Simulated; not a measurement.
# Ga8S11Se, a composed functional: a self-consistent calculation at fixed positions

Program: an electronic-structure code (development build), plane waves with its own PAW datasets. The cell is a crystal's, with a point defect. It was generated, and needn't be a real material.

## Input

Lengths are in Å, energies in eV and positions fractional. Keys for the starting density, mixing and convergence are left out.

```yaml
crystal:
  lattice:
    - [1.971559, 3.290381, 6.024138]
    - [5.529275, -3.234472, 0.026034]
    - [3.609095, 6.50227, -5.942986]
  atoms:
    - { symbol: Ga, position: [0.28672, 0.798586, 0.163875] }
    - { symbol: Ga, position: [0.780729, 0.295046, 0.659128] }
    - { symbol: Ga, position: [0.138334, 0.95402, 0.505803] }
    - { symbol: Ga, position: [0.629448, 0.447707, 0.008376] }
    - { symbol: Ga, position: [0.12399, 0.280829, 0.00977] }
    - { symbol: Ga, position: [0.627756, 0.776462, 0.513356] }
    - { symbol: Ga, position: [0.443639, 0.957361, 0.823216] }
    - { symbol: Ga, position: [0.936859, 0.458593, 0.325533] }
    - { symbol: S, position: [0.033046, 0.952591, 0.045586] }
    - { symbol: S, position: [0.531775, 0.451954, 0.548052] }
    - { symbol: S, position: [0.198314, 0.78598, 0.711642] }
    - { symbol: S, position: [0.683329, 0.293037, 0.215217] }
    - { symbol: S, position: [0.379173, 0.296722, 0.868357] }
    - { symbol: Se, position: [0.881036, 0.798457, 0.371941] }
    - { symbol: S, position: [0.22124, 0.464619, 0.211774] }
    - { symbol: S, position: [0.716386, 0.961556, 0.712218] }
    - { symbol: S, position: [0.385068, 0.956767, 0.374278] }
    - { symbol: S, position: [0.883295, 0.47022, 0.878645] }
    - { symbol: S, position: [0.046085, 0.288692, 0.543792] }
    - { symbol: S, position: [0.543595, 0.801481, 0.037171] }
kpoints:
  mp_grid: { grid: [3, 3, 2], shift: [0.0, 0.5, 0.5] }
magnetization:
  spin_polarized: false
scf:
  occupations: { method: fermi_dirac }
  lower_state_search: "off"
hamiltonian:
  pseudopotentials: { kind: paw }
  xc: { exchange: { rpw86: 0.13, b88: 0.87 }, correlation: pbe }
basis:
  ecutwfc: 420
```

## Result

- Free energy: -45834.3507 eV per cell, -2291.7175 eV per atom (its zero depends on the PAW datasets)
- Energy extrapolated to zero smearing: -45834.3507 eV per cell
- Valence electrons: 186
- k-points at the start of the run: 9
- Spin: not polarised

Electrons near each atom are the smooth valence density's integral over a sphere (radii in Å: Ga 1.40, S 1.32, Se 1.40). The spheres may overlap, only waves up to 11 Å⁻¹ are summed, and the values aren't ionic charges.

| Atom | Electrons |
|---|---|
| Ga 1 | 12.40 |
| Ga 2 | 12.35 |
| Ga 3 | 12.41 |
| Ga 4 | 12.31 |
| Ga 5 | 12.26 |
| Ga 6 | 12.34 |
| Ga 7 | 12.37 |
| Ga 8 | 12.29 |
| S 9 | 5.34 |
| S 10 | 5.37 |
| S 11 | 5.35 |
| S 12 | 5.36 |
| S 13 | 5.41 |
| Se 14 | 15.26 |
| S 15 | 5.42 |
| S 16 | 5.45 |
| S 17 | 5.43 |
| S 18 | 5.36 |
| S 19 | 5.40 |
| S 20 | 5.40 |

Long-wave Fourier components of the smooth valence density, as its integral over the cell times exp(-iG·r), in electrons:

| h k l | d, Å | Re | Im |
|---|---|---|---|
| 0 0 1 | 9.463 | -7.21 | -6.79 |
| 1 0 0 | 7.100 | 5.47 | 6.48 |
| 0 1 0 | 6.404 | 3.01 | 9.12 |
| 1 0 -1 | 5.996 | -8.76 | 0.65 |
| 1 0 1 | 5.408 | -22.6 | -37.3 |
| 0 1 -1 | 5.352 | -31.3 | -32.3 |
| 0 1 1 | 5.257 | 3.59 | -7.39 |
| 1 1 0 | 4.772 | -0.93 | -35.3 |
| 1 -1 0 | 4.739 | -13.0 | -11.3 |
| 0 0 2 | 4.731 | 19.1 | 2.34 |
| 1 1 -1 | 4.417 | -3.19 | -6.58 |
| 1 -1 -1 | 4.338 | -1.31 | 9.04 |
| 1 0 -2 | 4.148 | 6.70 | -7.29 |
| 1 -1 1 | 4.144 | -9.70 | -1.82 |

This state isn't known to be the ground state.
